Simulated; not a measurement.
# Zn2V4O8, PBE +U: a self-consistent calculation at fixed positions

Program: an electronic-structure code (development build), plane waves with its own PAW datasets. The cell is a known structure type with other elements put in, at an estimated volume. It was generated, and needn't be a real material.

## Input

Lengths are in Å, energies in eV and positions fractional. Keys for the starting density, mixing and convergence are left out.

```yaml
crystal:
  lattice:
    - [0.0, 4.27665684, 4.27665684]
    - [4.27665684, 0.0, 4.27665684]
    - [4.27665684, 4.27665684, 0.0]
  atoms:
    - { symbol: Zn, position: [0.125, 0.125, 0.125] }
    - { symbol: Zn, position: [0.875, 0.875, 0.875] }
    - { symbol: V, position: [0.5, 0.5, 0.5], spin: 2.0 }
    - { symbol: V, position: [0.0, 0.5, 0.5], spin: 2.0 }
    - { symbol: V, position: [0.5, 0.5, 0.0], spin: 2.0 }
    - { symbol: V, position: [0.5, 0.0, 0.5], spin: 2.0 }
    - { symbol: O, position: [0.2605, 0.2605, 0.2605] }
    - { symbol: O, position: [0.2815, 0.7395, 0.7395] }
    - { symbol: O, position: [0.2605, 0.2605, 0.7185] }
    - { symbol: O, position: [0.7395, 0.2815, 0.7395] }
    - { symbol: O, position: [0.7185, 0.2605, 0.2605] }
    - { symbol: O, position: [0.7395, 0.7395, 0.7395] }
    - { symbol: O, position: [0.2605, 0.7185, 0.2605] }
    - { symbol: O, position: [0.7395, 0.7395, 0.2815] }
kpoints:
  mp_grid: { grid: [4, 4, 4], shift: [0.0, 0.0, 0.0] }
magnetization:
  spin_polarized: true
scf:
  occupations: { method: tetrahedron }
hamiltonian:
  pseudopotentials: { kind: paw }
  xc: pbe
  hubbard: { projectors: atomic, sites: [{ species: V, l: d, u_eff: 1.02 }] }
basis:
  ecutwfc: 420
```

## Result

- Free energy: -22832.0798 eV per cell, -1630.8628 eV per atom (its zero depends on the PAW datasets)
- Valence electrons: 124
- k-points at the start of the run: 36 (the crystal's symmetry wasn't imposed)
- Spin: collinear
- Total spin moment of the cell: about 0.0 μB

Electrons near each atom are the smooth valence density's integral over a sphere (radii in Å: Zn 1.40, V 1.40, O 0.95). The spheres may overlap, only waves up to 11 Å⁻¹ are summed, and the values aren't ionic charges. The spin moments are the program's own, from other spheres that don't overlap.

| Atom | Electrons | Spin moment, μB |
|---|---|---|
| Zn 1 | 11.61 | 0.00 |
| Zn 2 | 11.61 | 0.00 |
| V 3 | 12.64 | -1.48 |
| V 4 | 12.64 | -1.46 |
| V 5 | 12.64 | 1.48 |
| V 6 | 12.64 | 1.46 |
| O 7 | 5.72 | 0.01 |
| O 8 | 5.72 | -0.03 |
| O 9 | 5.72 | -0.01 |
| O 10 | 5.72 | 0.03 |
| O 11 | 5.72 | -0.03 |
| O 12 | 5.72 | 0.01 |
| O 13 | 5.72 | 0.03 |
| O 14 | 5.72 | -0.01 |

Long-wave Fourier components of the smooth valence density, as its integral over the cell times exp(-iG·r), in electrons:

| h k l | d, Å | Re | Im |
|---|---|---|---|
| 0 1 0 | 4.938 | -11.1 | 0.00 |
| 1 0 0 | 4.938 | -11.1 | 0.00 |
| 0 0 1 | 4.938 | -11.2 | 0.00 |
| 1 1 1 | 4.938 | 11.2 | 0.00 |
| 1 -1 0 | 3.024 | 17.5 | 0.00 |
| 0 1 -1 | 3.024 | 17.5 | 0.00 |
| 1 0 -1 | 3.024 | 17.5 | 0.00 |
| 1 2 1 | 3.024 | -17.5 | 0.00 |
| 2 1 1 | 3.024 | -17.5 | 0.00 |
| 1 1 2 | 3.024 | -17.5 | 0.00 |
| 0 2 1 | 2.579 | -24.5 | 0.00 |
| 2 0 1 | 2.579 | -24.5 | 0.00 |
| 1 2 0 | 2.579 | -24.6 | 0.00 |
| 1 -1 1 | 2.579 | 24.5 | 0.00 |

This state isn't known to be the ground state.
